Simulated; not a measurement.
# Ni3Hg, r2SCAN: a self-consistent calculation at fixed positions

Program: an electronic-structure code (development build), plane waves with its own PAW datasets. The cell is a known structure type with other elements put in, then strained and with its atoms displaced. It was generated, and needn't be a real material.

## Input

Lengths are in Å, energies in eV and positions fractional. Keys for the starting density, mixing and convergence are left out.

```yaml
crystal:
  lattice:
    - [0.029274, 3.809641, 0.028641]
    - [3.833735, 0.029274, 0.012332]
    - [1.918831, 1.890023, -3.952756]
  atoms:
    - { symbol: Ni, position: [0.803962, 0.242378, 0.428365] }
    - { symbol: Ni, position: [0.338199, 0.789314, 0.429435] }
    - { symbol: Hg, position: [0.999797, 0.986526, 0.952037] }
    - { symbol: Ni, position: [0.58589, 0.545322, 0.951482] }
kpoints:
  mp_grid: { grid: [5, 5, 5], shift: [0.5, 0.5, 0.0] }
magnetization:
  spin_polarized: false
scf:
  occupations: { method: fermi_dirac }
  lower_state_search: "off"
hamiltonian:
  pseudopotentials: { kind: paw }
  xc: r2scan
basis:
  ecutwfc: 500
```

## Result

- Free energy: -31361.7755 eV per cell, -7840.4439 eV per atom (its zero depends on the PAW datasets)
- Energy extrapolated to zero smearing: -31361.6637 eV per cell
- Valence electrons: 74
- k-points at the start of the run: 63
- Spin: not polarised

Electrons near each atom are the smooth valence density's integral over a sphere (radii in Å: Ni 1.38, Hg 1.40). The spheres may overlap, only waves up to 11 Å⁻¹ are summed, and the values aren't ionic charges.

| Atom | Electrons |
|---|---|
| Ni 1 | 17.52 |
| Ni 2 | 17.52 |
| Hg 3 | 18.85 |
| Ni 4 | 17.65 |

Long-wave Fourier components of the smooth valence density, as its integral over the cell times exp(-iG·r), in electrons:

| h k l | d, Å | Re | Im |
|---|---|---|---|
| 0 0 1 | 3.973 | 1.46 | -4.12 |
| 0 1 0 | 3.461 | 4.19 | 4.84 |
| 1 0 0 | 3.455 | -1.37 | 8.84 |
| 0 1 1 | 3.444 | -5.76 | 3.46 |
| 1 0 1 | 3.415 | 2.32 | 7.49 |
| 1 1 1 | 2.723 | -3.09 | 0.35 |
| 1 -1 0 | 2.682 | -0.47 | 4.56 |
| 1 1 0 | 2.262 | 36.1 | -19.3 |
| 1 1 2 | 2.230 | 38.9 | 10.8 |
| 1 -1 -1 | 2.229 | 34.0 | -25.7 |
| 1 -1 1 | 2.216 | 42.7 | 4.77 |
| 1 0 -1 | 2.190 | 2.47 | 3.98 |
| 0 1 -1 | 2.185 | -3.50 | 6.07 |
| 0 1 2 | 2.173 | -1.44 | 4.47 |

This state isn't known to be the ground state.
